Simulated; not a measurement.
# PF, PBE: a self-consistent calculation at fixed positions

Program: an electronic-structure code (development build), plane waves with its own PAW datasets. The cell is a known structure type with other elements put in, then strained and with its atoms displaced. It was generated, and needn't be a real material.

## Input

Lengths are in Å, energies in eV and positions fractional. Keys for the starting density, mixing and convergence are left out.

```yaml
crystal:
  lattice:
    - [-0.024671, 2.274379, 2.291492]
    - [2.281795, -0.016986, 2.283807]
    - [2.29598, 2.280879, -0.031171]
  atoms:
    - { symbol: P, position: [0.988556, 0.991916, 0.011128] }
    - { symbol: F, position: [0.502093, 0.504806, 0.4888] }
kpoints:
  mp_grid: { grid: [7, 7, 7], shift: [0.5, 0.5, 0.5] }
magnetization:
  spin_polarized: false
scf:
  occupations: { method: cold, width: 0.0151 }
  lower_state_search: "off"
hamiltonian:
  pseudopotentials: { kind: paw }
  xc: pbe
basis:
  ecutwfc: 420
```

## Result

- Free energy: -1559.9554 eV per cell, -779.9777 eV per atom (its zero depends on the PAW datasets)
- Energy extrapolated to zero smearing: -1559.9554 eV per cell
- Valence electrons: 12
- k-points at the start of the run: 172
- Spin: not polarised

Electrons near each atom are the smooth valence density's integral over a sphere (radii in Å: P 1.39, F 0.96). The spheres may overlap, only waves up to 11 Å⁻¹ are summed, and the values aren't ionic charges.

| Atom | Electrons |
|---|---|
| P 1 | 3.99 |
| F 2 | 6.65 |

Long-wave Fourier components of the smooth valence density, as its integral over the cell times exp(-iG·r), in electrons:

| h k l | d, Å | Re | Im |
|---|---|---|---|
| 0 0 1 | 2.672 | -3.79 | -0.42 |
| 1 0 0 | 2.662 | -3.81 | 0.14 |
| 0 1 0 | 2.650 | -3.81 | 0.20 |
| 1 1 1 | 2.624 | -3.83 | -0.08 |
| 1 1 0 | 2.303 | 5.21 | -0.11 |
| 0 1 1 | 2.301 | 5.21 | 0.17 |
| 1 0 1 | 2.286 | 5.18 | 0.26 |
| 1 0 -1 | 1.642 | 3.03 | -0.27 |
| 0 1 -1 | 1.631 | 2.99 | -0.32 |
| 1 -1 0 | 1.625 | 2.98 | 0.05 |
| 1 1 2 | 1.618 | 2.93 | 0.30 |
| 1 2 1 | 1.614 | 2.92 | -0.02 |
| 2 1 1 | 1.614 | 2.93 | 0.03 |
| 1 1 -1 | 1.397 | -2.47 | 0.23 |

This state isn't known to be the ground state.
